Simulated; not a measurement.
# Zn10Ce2, PBE: a self-consistent calculation at fixed positions

Program: an electronic-structure code (development build), plane waves with its own PAW datasets. The cell is strained, with displaced atoms. It was generated, and needn't be a real material.

## Input

Lengths are in Å, energies in eV and positions fractional. Keys for the starting density, mixing and convergence are left out.

```yaml
crystal:
  lattice:
    - [2.794706, 4.82794, -0.074948]
    - [-2.888865, 4.814161, 4.277713]
    - [2.819897, -4.910626, 4.340016]
  atoms:
    - { symbol: Zn, position: [0.464634, 0.536064, 0.033849] }
    - { symbol: Zn, position: [0.48838, 0.010413, 0.511483] }
    - { symbol: Zn, position: [0.498541, 0.227231, 0.25108] }
    - { symbol: Zn, position: [0.491729, 0.766342, 0.773183] }
    - { symbol: Zn, position: [0.01635, 0.488924, 0.030773] }
    - { symbol: Zn, position: [0.016047, 0.987049, 0.506739] }
    - { symbol: Ce, position: [0.988449, 0.000967, 0.985243] }
    - { symbol: Ce, position: [0.947811, 0.543638, 0.499061] }
    - { symbol: Zn, position: [0.328784, 0.655565, 0.313955] }
    - { symbol: Zn, position: [0.323973, 0.148668, 0.831951] }
    - { symbol: Zn, position: [0.706009, 0.802049, 0.178576] }
    - { symbol: Zn, position: [0.677378, 0.338341, 0.683469] }
kpoints:
  mp_grid: { grid: [4, 3, 3], shift: [0.5, 0.5, 0.5] }
magnetization:
  spin_polarized: false
scf:
  occupations: { method: fermi_dirac }
  lower_state_search: "off"
hamiltonian:
  pseudopotentials: { kind: paw }
  xc: pbe
basis:
  ecutwfc: 420
```

## Result

- Free energy: -46343.2340 eV per cell, -3861.9362 eV per atom (its zero depends on the PAW datasets)
- Energy extrapolated to zero smearing: -46342.9409 eV per cell
- Valence electrons: 144
- k-points at the start of the run: 18
- Spin: not polarised

Electrons near each atom are the smooth valence density's integral over a sphere (radii in Å: Zn 1.40, Ce 1.40). The spheres may overlap, only waves up to 11 Å⁻¹ are summed, and the values aren't ionic charges.

| Atom | Electrons |
|---|---|
| Zn 1 | 11.33 |
| Zn 2 | 11.19 |
| Zn 3 | 11.14 |
| Zn 4 | 11.23 |
| Zn 5 | 11.33 |
| Zn 6 | 11.28 |
| Ce 7 | 9.25 |
| Ce 8 | 9.27 |
| Zn 9 | 11.40 |
| Zn 10 | 11.30 |
| Zn 11 | 11.40 |
| Zn 12 | 11.15 |

Long-wave Fourier components of the smooth valence density, as its integral over the cell times exp(-iG·r), in electrons:

| h k l | d, Å | Re | Im |
|---|---|---|---|
| 0 1 0 | 6.482 | 1.43 | 5.80 |
| 0 0 1 | 6.466 | 2.48 | -2.86 |
| 0 1 -1 | 4.906 | -27.6 | -7.33 |
| 1 0 0 | 4.853 | -21.7 | -1.66 |
| 1 1 -1 | 4.844 | -26.0 | -2.38 |
| 1 0 -1 | 4.741 | -0.50 | -3.49 |
| 1 1 0 | 4.625 | -1.99 | -1.26 |
| 0 1 1 | 4.308 | -4.72 | 9.20 |
| 1 -1 0 | 3.415 | 0.11 | -2.75 |
| 1 1 -2 | 3.404 | -3.29 | 0.06 |
| 1 0 1 | 3.366 | -0.55 | -3.70 |
| 1 2 -1 | 3.365 | -2.92 | 4.04 |
| 1 -1 -1 | 3.262 | 7.82 | 14.6 |
| 1 0 -2 | 3.255 | 13.0 | -0.26 |

This state isn't known to be the ground state.
